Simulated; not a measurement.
# BeK4As2F6CaPb, a composed functional: a self-consistent calculation at fixed positions

Program: an electronic-structure code (development build), plane waves with its own PAW datasets. The cell is a stack of two films. It was generated, and needn't be a real material.

## Input

Lengths are in Å, energies in eV and positions fractional. Keys for the starting density, mixing and convergence are left out.

```yaml
crystal:
  lattice:
    - [5.810016, 0.015886, 0.039674]
    - [2.918766, 5.042499, 0.000994]
    - [0.093192, -0.051107, 13.767048]
  atoms:
    - { symbol: Be, position: [0.489208, 0.502366, 0.30818] }
    - { symbol: K, position: [0.841539, 0.790083, 0.37959] }
    - { symbol: K, position: [0.197174, 0.076349, 0.209679] }
    - { symbol: As, position: [0.602801, 0.404911, 0.444182] }
    - { symbol: As, position: [0.483108, 0.453708, 0.14931] }
    - { symbol: K, position: [0.847691, 0.778406, 0.089163] }
    - { symbol: K, position: [0.203414, 0.119594, 0.539146] }
    - { symbol: F, position: [0.537856, 0.949352, 0.831866] }
    - { symbol: F, position: [0.054345, 0.463739, 0.839067] }
    - { symbol: F, position: [0.894262, 0.308883, 0.657808] }
    - { symbol: F, position: [0.4204, 0.800293, 0.657663] }
    - { symbol: F, position: [0.9506, 0.772005, 0.654273] }
    - { symbol: F, position: [0.579016, 0.429626, 0.825605] }
    - { symbol: Ca, position: [0.511269, 0.253548, 0.940701] }
    - { symbol: Pb, position: [0.681509, 0.657846, 0.75908] }
kpoints:
  mp_grid: { grid: [4, 4, 2], shift: [0.0, 0.0, 0.0] }
magnetization:
  spin_polarized: false
scf:
  occupations: { method: cold, width: 0.1047 }
  lower_state_search: "off"
hamiltonian:
  pseudopotentials: { kind: paw }
  xc: { exchange: r2scan, correlation: pbesol }
basis:
  ecutwfc: 500
```

## Result

- Free energy: -34648.6297 eV per cell, -2309.9086 eV per atom (its zero depends on the PAW datasets)
- Energy extrapolated to zero smearing: -34648.6357 eV per cell
- Valence electrons: 134
- k-points at the start of the run: 20
- Spin: not polarised

Electrons near each atom are the smooth valence density's integral over a sphere (radii in Å: Be 1.31, K 1.40, As 1.40, F 0.96, Ca 1.40, Pb 1.40). The spheres may overlap, only waves up to 11 Å⁻¹ are summed, and the values aren't ionic charges.

| Atom | Electrons |
|---|---|
| Be 1 | 2.05 |
| K 2 | 7.84 |
| K 3 | 7.84 |
| As 4 | 14.06 |
| As 5 | 14.09 |
| K 6 | 7.84 |
| K 7 | 7.92 |
| F 8 | 6.92 |
| F 9 | 6.70 |
| F 10 | 6.70 |
| F 11 | 6.79 |
| F 12 | 6.63 |
| F 13 | 6.85 |
| Ca 14 | 8.47 |
| Pb 15 | 12.70 |

Long-wave Fourier components of the smooth valence density, as its integral over the cell times exp(-iG·r), in electrons:

| h k l | d, Å | Re | Im |
|---|---|---|---|
| 0 0 1 | 13.766 | -2.93 | 17.0 |
| 0 0 2 | 6.883 | -14.8 | -4.61 |
| 1 1 0 | 5.044 | 3.34 | -6.28 |
| 0 1 0 | 5.034 | -22.0 | -0.02 |
| 1 0 0 | 5.020 | -24.6 | 20.0 |
| 1 1 1 | 4.749 | 8.34 | -0.33 |
| 1 0 1 | 4.740 | -21.3 | -1.11 |
| 0 1 -1 | 4.740 | 4.26 | 0.12 |
| 1 1 -1 | 4.724 | -23.8 | 35.7 |
| 0 1 1 | 4.717 | -13.0 | -4.14 |
| 1 0 -1 | 4.693 | -0.79 | -3.74 |
| 0 0 3 | 4.589 | -21.6 | -17.5 |
| 1 0 2 | 4.086 | -13.7 | -14.0 |
| 1 1 2 | 4.084 | -2.17 | 7.87 |

This state isn't known to be the ground state.
